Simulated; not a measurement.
# RbCd4As3, PBE: a self-consistent calculation at fixed positions

Program: an electronic-structure code (development build), plane waves with its own PAW datasets. The cell is a known structure type with other elements put in, then strained and with its atoms displaced. It was generated, and needn't be a real material.

## Input

Lengths are in Å, energies in eV and positions fractional. Keys for the starting density, mixing and convergence are left out.

```yaml
crystal:
  lattice:
    - [4.246108, -0.008937, 0.040597]
    - [-0.008937, 4.385251, 0.021047]
    - [0.097338, 0.050462, 10.379197]
  atoms:
    - { symbol: Rb, position: [0.974401, 0.068816, 0.505045] }
    - { symbol: Cd, position: [0.957919, 0.48629, 0.181416] }
    - { symbol: Cd, position: [0.519534, 0.013448, 0.176265] }
    - { symbol: Cd, position: [0.000364, 0.596759, 0.827032] }
    - { symbol: Cd, position: [0.501368, 0.984915, 0.817181] }
    - { symbol: As, position: [0.503093, 0.503891, 0.286034] }
    - { symbol: As, position: [0.539426, 0.524061, 0.698684] }
    - { symbol: As, position: [0.984628, 0.978019, 0.009359] }
kpoints:
  mp_grid: { grid: [4, 4, 2], shift: [0.0, 0.5, 0.0] }
magnetization:
  spin_polarized: false
scf:
  occupations: { method: fermi_dirac }
  lower_state_search: "off"
hamiltonian:
  pseudopotentials: { kind: paw }
  xc: pbe
basis:
  ecutwfc: 420
```

## Result

- Free energy: -50852.1572 eV per cell, -6356.5197 eV per atom (its zero depends on the PAW datasets)
- Energy extrapolated to zero smearing: -50852.1436 eV per cell
- Valence electrons: 134
- k-points at the start of the run: 16
- Spin: not polarised

Electrons near each atom are the smooth valence density's integral over a sphere (radii in Å: Rb 1.40, Cd 1.40, As 1.40). The spheres may overlap, only waves up to 11 Å⁻¹ are summed, and the values aren't ionic charges.

| Atom | Electrons |
|---|---|
| Rb 1 | 7.45 |
| Cd 2 | 19.11 |
| Cd 3 | 19.00 |
| Cd 4 | 19.01 |
| Cd 5 | 18.95 |
| As 6 | 14.59 |
| As 7 | 14.35 |
| As 8 | 14.20 |

Long-wave Fourier components of the smooth valence density, as its integral over the cell times exp(-iG·r), in electrons:

| h k l | d, Å | Re | Im |
|---|---|---|---|
| 0 0 1 | 10.377 | 31.8 | -1.07 |
| 0 0 2 | 5.189 | -45.2 | -3.84 |
| 0 1 0 | 4.385 | -4.17 | 9.41 |
| 1 0 0 | 4.245 | -6.67 | 11.6 |
| 0 1 1 | 4.053 | 0.97 | 10.0 |
| 0 1 -1 | 4.025 | 27.0 | 3.99 |
| 1 0 1 | 3.956 | 15.7 | 1.78 |
| 1 0 -1 | 3.904 | 9.96 | 1.95 |
| 0 0 3 | 3.459 | -34.9 | 1.36 |
| 0 1 2 | 3.365 | 22.4 | -5.54 |
| 0 1 -2 | 3.333 | 39.7 | -6.60 |
| 1 0 2 | 3.317 | 40.0 | -2.11 |
| 1 0 -2 | 3.256 | 28.0 | -5.99 |
| 1 -1 0 | 3.057 | -17.5 | -7.23 |

This state isn't known to be the ground state.
